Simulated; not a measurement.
# CNH5, r2SCAN: a self-consistent calculation at fixed positions

Program: an electronic-structure code (development build), plane waves with its own PAW datasets. The system is an isolated atom, molecule or cluster in a periodic box.

## Input

Lengths are in Å, energies in eV and positions fractional. Keys for the starting density, mixing and convergence are left out.

```yaml
crystal:
  lattice:
    - [13.074603, 0.0, 0.0]
    - [0.0, 12.272133, 0.0]
    - [0.0, 0.0, 13.102734]
  atoms:
    - { symbol: C, position: [0.468656139, 0.519289219, 0.451894218] }
    - { symbol: "N", position: [0.521067792, 0.499633037, 0.553020925] }
    - { symbol: H, position: [0.529987455, 0.551978391, 0.404320335] }
    - { symbol: H, position: [0.46157095, 0.43168548, 0.425256514] }
    - { symbol: H, position: [0.405190263, 0.557847185, 0.46469373] }
    - { symbol: H, position: [0.594809737, 0.50836534, 0.552011411] }
    - { symbol: H, position: [0.486708546, 0.56831452, 0.595679665] }
kpoints:
  mp_grid: { grid: [1, 1, 1], shift: [0.0, 0.0, 0.0] }
magnetization:
  spin_polarized: false
scf:
  occupations: { method: fermi_dirac, width: 0.0102 }
  lower_state_search: "off"
hamiltonian:
  pseudopotentials: { kind: paw }
  xc: r2scan
basis:
  ecutwfc: 500
```

## Result

- Free energy: -716.2655 eV per cell, -102.3236 eV per atom (its zero depends on the PAW datasets)
- Energy extrapolated to zero smearing: -716.2655 eV per cell
- Valence electrons: 14
- k-points at the start of the run: 1
- Spin: not polarised

Electrons near each atom are the smooth valence density's integral over a sphere (radii in Å: C 1.06, N 1.02, H 0.66). The spheres may overlap, only waves up to 11 Å⁻¹ are summed, and the values aren't ionic charges.

| Atom | Electrons |
|---|---|
| C 1 | 4.71 |
| N 2 | 5.39 |
| H 3 | 0.88 |
| H 4 | 0.84 |
| H 5 | 1.05 |
| H 6 | 1.06 |
| H 7 | 0.83 |

Long-wave Fourier components of the smooth valence density, as its integral over the cell times exp(-iG·r), in electrons:

| h k l | d, Å | Re | Im |
|---|---|---|---|
| 0 0 1 | 13.103 | -12.7 | 0.15 |
| 1 0 0 | 13.075 | -13.2 | -0.27 |
| 0 1 0 | 12.272 | -13.3 | 1.03 |
| 1 0 1 | 9.255 | 11.3 | 0.09 |
| 1 0 -1 | 9.255 | 12.6 | 0.44 |
| 0 1 1 | 8.957 | 12.1 | -1.11 |
| 0 1 -1 | 8.957 | 12.0 | -0.73 |
| 1 1 0 | 8.948 | 12.7 | -0.74 |
| 1 -1 0 | 8.948 | 12.4 | 1.16 |
| 1 1 1 | 7.389 | -10.9 | 0.85 |
| 1 1 -1 | 7.389 | -12.1 | 0.42 |
| 1 -1 1 | 7.389 | -10.6 | -0.85 |
| 1 -1 -1 | 7.389 | -11.9 | -1.25 |
| 0 0 2 | 6.551 | 9.22 | -0.30 |

This state isn't known to be the ground state.
